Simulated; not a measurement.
# NdBi2O4Cl, PBE: a self-consistent calculation at fixed positions

Program: an electronic-structure code (development build), plane waves with its own PAW datasets. The cell matches entry 1526488 of the Crystallography Open Database, at 1.021 times its volume per atom.

## Input

Lengths are in Å, energies in eV and positions fractional. Keys for the starting density, mixing and convergence are left out.

```yaml
crystal:
  lattice:
    - [3.93555199, 0.0, 0.0]
    - [0.0, 3.93555199, 0.0]
    - [0.0, 0.0, 9.05159837]
  atoms:
    - { symbol: Nd, position: [0.0, 0.0, 0.0] }
    - { symbol: Bi, position: [0.5, 0.5, 0.7155] }
    - { symbol: Bi, position: [0.5, 0.5, 0.2845] }
    - { symbol: O, position: [0.5, 0.0, 0.836] }
    - { symbol: O, position: [0.0, 0.5, 0.836] }
    - { symbol: O, position: [0.5, 0.0, 0.164] }
    - { symbol: O, position: [0.0, 0.5, 0.164] }
    - { symbol: Cl, position: [0.0, 0.0, 0.5] }
kpoints:
  mp_grid: { grid: [5, 5, 2], shift: [0.5, 0.5, 0.0] }
magnetization:
  spin_polarized: true
scf:
  occupations: { method: fermi_dirac, width: 0.1365 }
hamiltonian:
  pseudopotentials: { kind: paw }
  xc: pbe
basis:
  ecutwfc: 420
```

## Result

- Free energy: -35479.0769 eV per cell, -4434.8846 eV per atom (its zero depends on the PAW datasets)
- Energy extrapolated to zero smearing: -35479.0026 eV per cell
- Valence electrons: 75
- k-points at the start of the run: 26 (the crystal's symmetry wasn't imposed)
- Spin: collinear
- Total spin moment of the cell: about 2.9 μB

Electrons near each atom are the smooth valence density's integral over a sphere (radii in Å: Nd 1.40, Bi 1.40, O 0.95, Cl 1.28). The spheres may overlap, only waves up to 11 Å⁻¹ are summed, and the values aren't ionic charges. The spin moments are the program's own, from other spheres that don't overlap.

| Atom | Electrons | Spin moment, μB |
|---|---|---|
| Nd 1 | 11.52 | 2.88 |
| Bi 2 | 12.70 | 0.00 |
| Bi 3 | 12.70 | 0.00 |
| O 4 | 5.67 | -0.02 |
| O 5 | 5.67 | -0.02 |
| O 6 | 5.67 | -0.02 |
| O 7 | 5.67 | -0.02 |
| Cl 8 | 6.18 | 0.00 |

Long-wave Fourier components of the smooth valence density, as its integral over the cell times exp(-iG·r), in electrons:

| h k l | d, Å | Re | Im |
|---|---|---|---|
| 0 0 1 | 9.052 | 12.2 | 0.00 |
| 0 0 2 | 4.526 | -14.9 | 0.00 |
| 0 1 0 | 3.936 | -6.18 | 0.00 |
| 1 0 0 | 3.936 | -6.18 | 0.00 |
| 0 1 1 | 3.609 | 7.75 | 0.00 |
| 0 1 -1 | 3.609 | 7.75 | 0.00 |
| 1 0 1 | 3.609 | 7.75 | 0.00 |
| 1 0 -1 | 3.609 | 7.75 | 0.00 |
| 0 0 3 | 3.017 | -5.53 | 0.00 |
| 0 1 2 | 2.970 | 24.0 | 0.00 |
| 0 1 -2 | 2.970 | 24.0 | 0.00 |
| 1 0 2 | 2.970 | 24.0 | 0.00 |
| 1 0 -2 | 2.970 | 24.0 | 0.00 |
| 1 1 0 | 2.783 | 6.33 | 0.00 |

This state isn't known to be the ground state. An open f shell has many self-consistent states, and a run often ends in a higher one.
